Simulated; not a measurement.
# Cs3Br3, PBE: a self-consistent calculation at fixed positions

Program: an electronic-structure code (development build), plane waves with its own PAW datasets. The cell is a slab in vacuum. It was generated, and needn't be a real material.

## Input

Lengths are in Å, energies in eV and positions fractional. Keys for the starting density, mixing and convergence are left out.

```yaml
crystal:
  lattice:
    - [4.349528, 0.0, 0.0]
    - [0.003311, 4.462803, 0.0]
    - [0.0, 0.0, 23.273873]
  atoms:
    - { symbol: Cs, position: [0.989371, 0.991337, 0.146212] }
    - { symbol: Cs, position: [0.037357, 0.00097, 0.334802] }
    - { symbol: Cs, position: [0.018471, 0.01189, 0.525568] }
    - { symbol: Br, position: [0.492452, 0.476504, 0.047673] }
    - { symbol: Br, position: [0.522206, 0.524227, 0.235918] }
    - { symbol: Br, position: [0.505089, 0.501553, 0.42173] }
kpoints:
  mp_grid: { grid: [4, 4, 1], shift: [0.0, 0.5, 0.0] }
magnetization:
  spin_polarized: false
scf:
  occupations: { method: fermi_dirac }
  lower_state_search: "off"
hamiltonian:
  pseudopotentials: { kind: paw }
  xc: pbe
basis:
  ecutwfc: 420
```

## Result

- Free energy: -25370.0844 eV per cell, -4228.3474 eV per atom (its zero depends on the PAW datasets)
- Energy extrapolated to zero smearing: -25370.0233 eV per cell
- Valence electrons: 48
- k-points at the start of the run: 8
- Spin: not polarised

Electrons near each atom are the smooth valence density's integral over a sphere (radii in Å: Cs 1.40, Br 1.40). The spheres may overlap, only waves up to 11 Å⁻¹ are summed, and the values aren't ionic charges.

| Atom | Electrons |
|---|---|
| Cs 1 | 6.68 |
| Cs 2 | 6.68 |
| Cs 3 | 6.67 |
| Br 4 | 5.93 |
| Br 5 | 6.07 |
| Br 6 | 6.06 |

Long-wave Fourier components of the smooth valence density, as its integral over the cell times exp(-iG·r), in electrons:

| h k l | d, Å | Re | Im |
|---|---|---|---|
| 0 0 1 | 23.274 | -6.49 | -25.4 |
| 0 0 2 | 11.637 | 4.32 | -2.56 |
| 0 0 3 | 7.758 | -4.28 | -4.66 |
| 0 0 4 | 5.819 | 1.52 | -3.93 |
| 0 0 5 | 4.655 | -0.57 | 1.46 |
| 0 1 0 | 4.463 | 1.17 | -0.05 |
| 0 1 1 | 4.383 | -4.34 | 0.59 |
| 0 1 -1 | 4.383 | -5.94 | -0.75 |
| 1 0 0 | 4.349 | 0.88 | -0.84 |
| 1 0 1 | 4.276 | -4.98 | 1.89 |
| 1 0 -1 | 4.276 | -5.00 | 0.27 |
| 0 1 2 | 4.167 | -0.94 | -4.03 |
| 0 1 -2 | 4.167 | -0.69 | 0.81 |
| 1 0 2 | 4.074 | 0.18 | -3.21 |

This state isn't known to be the ground state.
